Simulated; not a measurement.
# TiZr7O16, r2SCAN: a self-consistent calculation at fixed positions

Program: an electronic-structure code (development build), plane waves with its own PAW datasets. The cell is a crystal's, with a point defect. It was generated, and needn't be a real material.

## Input

Lengths are in Å, energies in eV and positions fractional. Keys for the starting density, mixing and convergence are left out.

```yaml
crystal:
  lattice:
    - [0.0, 5.09908855, 5.09908855]
    - [5.09908855, 0.0, 5.09908855]
    - [5.09908855, 5.09908855, 0.0]
  atoms:
    - { symbol: Ti, position: [0.0, 0.0, 0.0], spin: 2.0 }
    - { symbol: Zr, position: [0.0, 0.0, 0.5] }
    - { symbol: Zr, position: [0.0, 0.5, 0.0] }
    - { symbol: Zr, position: [0.0, 0.5, 0.5] }
    - { symbol: Zr, position: [0.5, 0.0, 0.0] }
    - { symbol: Zr, position: [0.5, 0.0, 0.5] }
    - { symbol: Zr, position: [0.5, 0.5, 0.0] }
    - { symbol: Zr, position: [0.5, 0.5, 0.5] }
    - { symbol: O, position: [0.129302842, 0.129302842, 0.129302842] }
    - { symbol: O, position: [0.129302842, 0.129302842, 0.612091473] }
    - { symbol: O, position: [0.129302842, 0.612091473, 0.129302842] }
    - { symbol: O, position: [0.125, 0.625, 0.625] }
    - { symbol: O, position: [0.612091473, 0.129302842, 0.129302842] }
    - { symbol: O, position: [0.625, 0.125, 0.625] }
    - { symbol: O, position: [0.625, 0.625, 0.125] }
    - { symbol: O, position: [0.625, 0.625, 0.625] }
    - { symbol: O, position: [0.375, 0.375, 0.375] }
    - { symbol: O, position: [0.375, 0.375, 0.875] }
    - { symbol: O, position: [0.375, 0.875, 0.375] }
    - { symbol: O, position: [0.387908527, 0.870697158, 0.870697158] }
    - { symbol: O, position: [0.875, 0.375, 0.375] }
    - { symbol: O, position: [0.870697158, 0.387908527, 0.870697158] }
    - { symbol: O, position: [0.870697158, 0.870697158, 0.387908527] }
    - { symbol: O, position: [0.870697158, 0.870697158, 0.870697158] }
kpoints:
  mp_grid: { grid: [3, 3, 3], shift: [0.0, 0.0, 0.0] }
magnetization:
  spin_polarized: true
scf:
  occupations: { method: fermi_dirac }
hamiltonian:
  pseudopotentials: { kind: paw }
  xc: r2scan
basis:
  ecutwfc: 500
total_charge: -2
```

## Result

- Free energy: -40982.7881 eV per cell, -1707.6162 eV per atom (its zero depends on the PAW datasets)
- Energy extrapolated to zero smearing: -40982.7379 eV per cell
- Valence electrons: 194
- k-points at the start of the run: 4
- Spin: collinear
- Total spin moment of the cell: about 1.9 μB

Electrons near each atom are the smooth valence density's integral over a sphere (radii in Å: Ti 1.40, Zr 1.40, O 0.95). The spheres may overlap, only waves up to 11 Å⁻¹ are summed, and the values aren't ionic charges. The spin moments are the program's own, from other spheres that don't overlap.

| Atom | Electrons | Spin moment, μB |
|---|---|---|
| Ti 1 | 10.91 | 1.31 |
| Zr 2 | 10.22 | 0.01 |
| Zr 3 | 10.22 | 0.01 |
| Zr 4 | 10.22 | 0.01 |
| Zr 5 | 10.22 | 0.01 |
| Zr 6 | 10.22 | 0.01 |
| Zr 7 | 10.22 | 0.01 |
| Zr 8 | 10.21 | 0.01 |
| O 9 | 5.84 | 0.01 |
| O 10 | 5.84 | 0.01 |
| O 11 | 5.84 | 0.01 |
| O 12 | 5.86 | 0.00 |
| O 13 | 5.84 | 0.01 |
| O 14 | 5.86 | 0.00 |
| O 15 | 5.86 | 0.00 |
| O 16 | 5.86 | 0.00 |
| O 17 | 5.86 | 0.00 |
| O 18 | 5.86 | 0.00 |
| O 19 | 5.86 | 0.00 |
| O 20 | 5.84 | 0.01 |
| O 21 | 5.86 | 0.00 |
| O 22 | 5.84 | 0.01 |
| O 23 | 5.84 | 0.01 |
| O 24 | 5.84 | 0.01 |

Long-wave Fourier components of the smooth valence density, as its integral over the cell times exp(-iG·r), in electrons:

| h k l | d, Å | Re | Im |
|---|---|---|---|
| 0 0 1 | 5.888 | -0.48 | 0.00 |
| 0 1 0 | 5.888 | -0.48 | 0.00 |
| 1 0 0 | 5.888 | -0.48 | 0.00 |
| 1 1 1 | 5.888 | -0.48 | 0.00 |
| 0 1 1 | 5.099 | -1.49 | 0.00 |
| 1 0 1 | 5.099 | -1.49 | 0.00 |
| 1 1 0 | 5.099 | -1.49 | 0.00 |
| 0 1 -1 | 3.606 | 1.50 | 0.00 |
| 1 0 -1 | 3.606 | 1.50 | 0.00 |
| 1 1 2 | 3.606 | 1.50 | 0.00 |
| 1 2 1 | 3.606 | 1.50 | 0.00 |
| 1 -1 0 | 3.606 | 1.50 | 0.00 |
| 2 1 1 | 3.606 | 1.50 | 0.00 |
| 0 1 2 | 3.075 | 1.21 | 0.00 |

This state isn't known to be the ground state.
